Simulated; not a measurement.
# Se8Mg2Ag6, a composed functional: a self-consistent calculation at fixed positions

Program: an electronic-structure code (development build), plane waves with its own PAW datasets. The cell is a known structure type with other elements put in, then strained and with its atoms displaced. It was generated, and needn't be a real material.

## Input

Lengths are in Å, energies in eV and positions fractional. Keys for the starting density, mixing and convergence are left out.

```yaml
crystal:
  lattice:
    - [7.789378, -0.022786, 0.013395]
    - [-0.019737, 6.800391, 0.001426]
    - [0.011113, 0.001366, 6.426665]
  atoms:
    - { symbol: Se, position: [0.47638, 0.332748, 0.110556] }
    - { symbol: Se, position: [0.98041, 0.636093, 0.675392] }
    - { symbol: Se, position: [0.23233, 0.130043, 0.639047] }
    - { symbol: Se, position: [0.266917, 0.855594, 0.124091] }
    - { symbol: Se, position: [0.757016, 0.120859, 0.66714] }
    - { symbol: Se, position: [0.779205, 0.880267, 0.125283] }
    - { symbol: Mg, position: [0.508206, 0.643312, 0.009797] }
    - { symbol: Mg, position: [0.02829, 0.328756, 0.513755] }
    - { symbol: Ag, position: [0.535086, 0.34344, 0.493761] }
    - { symbol: Ag, position: [0.998071, 0.636182, 0.989891] }
    - { symbol: Se, position: [0.477813, 0.662342, 0.660233] }
    - { symbol: Se, position: [0.968255, 0.325075, 0.181965] }
    - { symbol: Ag, position: [0.241625, 0.145921, 0.009087] }
    - { symbol: Ag, position: [0.244582, 0.818623, 0.471034] }
    - { symbol: Ag, position: [0.735129, 0.183627, 0.003005] }
    - { symbol: Ag, position: [0.749748, 0.857546, 0.498665] }
kpoints:
  mp_grid: { grid: [3, 3, 3], shift: [0.0, 0.5, 0.0] }
magnetization:
  spin_polarized: false
scf:
  occupations: { method: fermi_dirac }
  lower_state_search: "off"
hamiltonian:
  pseudopotentials: { kind: paw }
  xc:
    exchange: { pbe: { weight: 1.0, kappa: 0.762, mu: 0.192 } }
    correlation: pbe
basis:
  ecutwfc: 420
```

## Result

- Free energy: -92877.9252 eV per cell, -5804.8703 eV per atom (its zero depends on the PAW datasets)
- Energy extrapolated to zero smearing: -92877.7365 eV per cell
- Valence electrons: 262
- k-points at the start of the run: 14
- Spin: not polarised

Electrons near each atom are the smooth valence density's integral over a sphere (radii in Å: Se 1.40, Mg 1.40, Ag 1.40). The spheres may overlap, only waves up to 11 Å⁻¹ are summed, and the values aren't ionic charges.

| Atom | Electrons |
|---|---|
| Se 1 | 15.45 |
| Se 2 | 15.68 |
| Se 3 | 15.29 |
| Se 4 | 15.63 |
| Se 5 | 15.72 |
| Se 6 | 15.31 |
| Mg 7 | 9.49 |
| Mg 8 | 9.66 |
| Ag 9 | 18.13 |
| Ag 10 | 18.63 |
| Se 11 | 15.23 |
| Se 12 | 15.34 |
| Ag 13 | 18.62 |
| Ag 14 | 18.39 |
| Ag 15 | 18.72 |
| Ag 16 | 18.50 |

Long-wave Fourier components of the smooth valence density, as its integral over the cell times exp(-iG·r), in electrons:

| h k l | d, Å | Re | Im |
|---|---|---|---|
| 1 0 0 | 7.789 | 3.49 | 3.24 |
| 0 1 0 | 6.800 | 13.9 | -4.01 |
| 0 0 1 | 6.427 | 7.03 | 2.09 |
| 1 -1 0 | 5.138 | -6.36 | -9.99 |
| 1 1 0 | 5.108 | 7.96 | 10.2 |
| 1 0 1 | 4.966 | 6.30 | 0.62 |
| 1 0 -1 | 4.949 | 12.8 | -0.91 |
| 0 1 1 | 4.672 | -7.22 | -17.7 |
| 0 1 -1 | 4.670 | 5.08 | -10.6 |
| 1 -1 1 | 4.017 | -8.42 | -8.14 |
| 1 -1 -1 | 4.009 | -5.89 | -11.3 |
| 1 1 1 | 4.004 | -10.0 | -2.08 |
| 1 1 -1 | 3.994 | -3.52 | 8.22 |
| 2 0 0 | 3.895 | -15.8 | 5.80 |

This state isn't known to be the ground state.
